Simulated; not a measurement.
# Rb4P6, a composed functional: a self-consistent calculation at fixed positions

Program: an electronic-structure code (development build), plane waves with its own PAW datasets. The cell is a known structure type with other elements put in, then strained and with its atoms displaced. It was generated, and needn't be a real material.

## Input

Lengths are in Å, energies in eV and positions fractional. Keys for the starting density, mixing and convergence are left out.

```yaml
crystal:
  lattice:
    - [-4.863641, 0.103525, 4.384982]
    - [4.858582, -0.010554, 4.379637]
    - [-0.088323, 7.503136, 4.456184]
  atoms:
    - { symbol: Rb, position: [0.76293, 0.266074, 0.481363] }
    - { symbol: Rb, position: [0.253876, 0.742551, 0.496822] }
    - { symbol: P, position: [0.165587, 0.127608, 0.138073] }
    - { symbol: P, position: [0.280418, 0.257928, 0.849688] }
    - { symbol: P, position: [0.866816, 0.850903, 0.86066] }
    - { symbol: P, position: [0.760148, 0.72818, 0.13816] }
    - { symbol: P, position: [0.844206, 0.874333, 0.276609] }
    - { symbol: P, position: [0.138809, 0.158755, 0.707904] }
    - { symbol: Rb, position: [0.694593, 0.284029, 0.007602] }
    - { symbol: Rb, position: [0.264005, 0.705129, 0.0083] }
kpoints:
  mp_grid: { grid: [3, 3, 3], shift: [0.0, 0.0, 0.5] }
magnetization:
  spin_polarized: false
scf:
  occupations: { method: cold, width: 0.0341 }
  lower_state_search: "off"
hamiltonian:
  pseudopotentials: { kind: paw }
  xc: { exchange: r2scan, correlation: pbesol }
basis:
  ecutwfc: 500
```

## Result

- Free energy: -17713.6688 eV per cell, -1771.3669 eV per atom (its zero depends on the PAW datasets)
- Energy extrapolated to zero smearing: -17713.6688 eV per cell
- Valence electrons: 66
- k-points at the start of the run: 14
- Spin: not polarised

Electrons near each atom are the smooth valence density's integral over a sphere (radii in Å: Rb 1.40, P 1.39). The spheres may overlap, only waves up to 11 Å⁻¹ are summed, and the values aren't ionic charges.

| Atom | Electrons |
|---|---|
| Rb 1 | 7.47 |
| Rb 2 | 7.47 |
| P 3 | 4.74 |
| P 4 | 4.91 |
| P 5 | 4.80 |
| P 6 | 5.11 |
| P 7 | 4.99 |
| P 8 | 4.87 |
| Rb 9 | 7.49 |
| Rb 10 | 7.50 |

Long-wave Fourier components of the smooth valence density, as its integral over the cell times exp(-iG·r), in electrons:

| h k l | d, Å | Re | Im |
|---|---|---|---|
| 0 0 1 | 7.454 | 9.14 | -1.66 |
| 1 0 1 | 6.035 | 6.35 | -0.09 |
| 0 1 0 | 5.964 | 4.66 | -0.28 |
| 0 1 1 | 5.962 | 6.21 | 0.15 |
| 1 0 0 | 5.901 | 6.09 | -0.55 |
| 1 -1 0 | 4.860 | -3.67 | -2.04 |
| 1 1 1 | 4.382 | -4.26 | 1.89 |
| 1 -1 1 | 4.115 | 6.74 | -1.22 |
| 1 -1 -1 | 4.029 | 7.12 | -4.05 |
| 1 0 2 | 4.010 | -7.80 | -0.77 |
| 0 1 -1 | 3.950 | -5.60 | 0.81 |
| 0 1 2 | 3.949 | -6.84 | 0.58 |
| 1 0 -1 | 3.893 | -7.26 | -0.19 |
| 1 1 2 | 3.812 | 15.6 | 1.36 |

This state isn't known to be the ground state.
